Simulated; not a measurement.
# TbRu3B2, PBE: a self-consistent calculation at fixed positions

Program: an electronic-structure code (development build), plane waves with its own PAW datasets. The cell is strained, with displaced atoms. It was generated, and needn't be a real material.

## Input

Lengths are in Å, energies in eV and positions fractional. Keys for the starting density, mixing and convergence are left out.

```yaml
crystal:
  lattice:
    - [5.592298, 0.000745, 0.002114]
    - [-2.795504, 4.777546, -0.013243]
    - [0.001158, -0.007708, 3.094089]
  atoms:
    - { symbol: Tb, position: [0.962909, 0.970148, 0.010682] }
    - { symbol: Ru, position: [0.525352, 0.013099, 0.462164] }
    - { symbol: Ru, position: [0.494693, 0.492932, 0.453984] }
    - { symbol: Ru, position: [0.013467, 0.538599, 0.506511] }
    - { symbol: B, position: [0.313933, 0.686139, 0.975836] }
    - { symbol: B, position: [0.688585, 0.348647, 0.051306] }
kpoints:
  mp_grid: { grid: [4, 4, 6], shift: [0.0, 0.5, 0.0] }
magnetization:
  spin_polarized: false
scf:
  occupations: { method: fermi_dirac }
  lower_state_search: "off"
hamiltonian:
  pseudopotentials: { kind: paw }
  xc: pbe
basis:
  ecutwfc: 420
```

## Result

- Free energy: -27888.4683 eV per cell, -4648.0781 eV per atom (its zero depends on the PAW datasets)
- Energy extrapolated to zero smearing: -27888.0560 eV per cell
- Valence electrons: 73
- k-points at the start of the run: 48
- Spin: not polarised

Electrons near each atom are the smooth valence density's integral over a sphere (radii in Å: Tb 1.40, Ru 1.40, B 1.15). The spheres may overlap, only waves up to 11 Å⁻¹ are summed, and the values aren't ionic charges.

| Atom | Electrons |
|---|---|
| Tb 1 | 16.97 |
| Ru 2 | 15.45 |
| Ru 3 | 15.31 |
| Ru 4 | 15.54 |
| B 5 | 3.07 |
| B 6 | 3.16 |

Long-wave Fourier components of the smooth valence density, as its integral over the cell times exp(-iG·r), in electrons:

| h k l | d, Å | Re | Im |
|---|---|---|---|
| 1 0 0 | 4.827 | 0.26 | 4.09 |
| 1 -1 0 | 4.826 | -0.28 | -0.78 |
| 0 1 0 | 4.778 | 0.19 | 4.57 |
| 0 0 1 | 3.094 | -14.4 | -5.88 |
| 2 -1 0 | 2.796 | 3.48 | 0.34 |
| 1 1 0 | 2.768 | 3.93 | 9.90 |
| 1 -2 0 | 2.768 | 3.30 | 2.85 |
| 1 -1 1 | 2.608 | 17.1 | -0.22 |
| 1 0 -1 | 2.607 | 16.0 | -2.09 |
| 0 1 -1 | 2.603 | 17.8 | 1.52 |
| 1 0 1 | 2.603 | 17.8 | 6.12 |
| 1 -1 -1 | 2.601 | 17.5 | 2.52 |
| 0 1 1 | 2.591 | 16.4 | 0.61 |
| 2 0 0 | 2.413 | 29.5 | 1.11 |

This state isn't known to be the ground state.
